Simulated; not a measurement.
# Si2Mg2Pr2, PBE: a self-consistent calculation at fixed positions

Program: an electronic-structure code (development build), plane waves with its own PAW datasets. The cell is a known structure type with other elements put in, then strained and with its atoms displaced. It was generated, and needn't be a real material.

## Input

Lengths are in Å, energies in eV and positions fractional. Keys for the starting density, mixing and convergence are left out.

```yaml
crystal:
  lattice:
    - [4.224019, -0.003469, 0.009919]
    - [-2.115014, 3.585999, 0.036433]
    - [0.018579, 0.089525, 8.025101]
  atoms:
    - { symbol: Si, position: [0.3424, 0.661403, 0.748738] }
    - { symbol: Si, position: [0.680292, 0.30556, 0.256008] }
    - { symbol: Mg, position: [0.331125, 0.716303, 0.242249] }
    - { symbol: Mg, position: [0.686833, 0.336207, 0.751465] }
    - { symbol: Pr, position: [0.978674, 0.993152, 0.015007] }
    - { symbol: Pr, position: [0.023378, 0.020167, 0.503945] }
kpoints:
  mp_grid: { grid: [5, 5, 3], shift: [0.0, 0.5, 0.5] }
magnetization:
  spin_polarized: false
scf:
  occupations: { method: fermi_dirac }
  lower_state_search: "off"
hamiltonian:
  pseudopotentials: { kind: paw }
  xc: pbe
basis:
  ecutwfc: 420
```

## Result

- Free energy: -18987.8820 eV per cell, -3164.6470 eV per atom (its zero depends on the PAW datasets)
- Energy extrapolated to zero smearing: -18987.4394 eV per cell
- Valence electrons: 54
- k-points at the start of the run: 38
- Spin: not polarised

Electrons near each atom are the smooth valence density's integral over a sphere (radii in Å: Si 1.40, Mg 1.40, Pr 1.40). The spheres may overlap, only waves up to 11 Å⁻¹ are summed, and the values aren't ionic charges.

| Atom | Electrons |
|---|---|
| Si 1 | 3.50 |
| Si 2 | 3.60 |
| Mg 3 | 9.60 |
| Mg 4 | 9.46 |
| Pr 5 | 10.50 |
| Pr 6 | 10.48 |

Long-wave Fourier components of the smooth valence density, as its integral over the cell times exp(-iG·r), in electrons:

| h k l | d, Å | Re | Im |
|---|---|---|---|
| 0 0 1 | 8.024 | 0.34 | -0.78 |
| 0 0 2 | 4.012 | -4.64 | -2.41 |
| 1 -1 0 | 3.642 | 1.76 | -0.26 |
| 1 0 0 | 3.636 | 5.59 | 0.43 |
| 0 1 0 | 3.584 | 6.90 | 0.16 |
| 1 0 1 | 3.332 | -10.8 | 1.60 |
| 1 -1 -1 | 3.326 | -8.88 | -0.26 |
| 1 -1 1 | 3.307 | 8.24 | 2.13 |
| 0 1 1 | 3.300 | 10.9 | -1.63 |
| 1 0 -1 | 3.293 | 10.4 | 1.33 |
| 0 1 -1 | 3.245 | -11.1 | 4.41 |
| 1 0 2 | 2.715 | 15.3 | -1.37 |
| 1 -1 -2 | 2.707 | 18.6 | 1.88 |
| 0 1 2 | 2.703 | 15.6 | -2.11 |

This state isn't known to be the ground state.
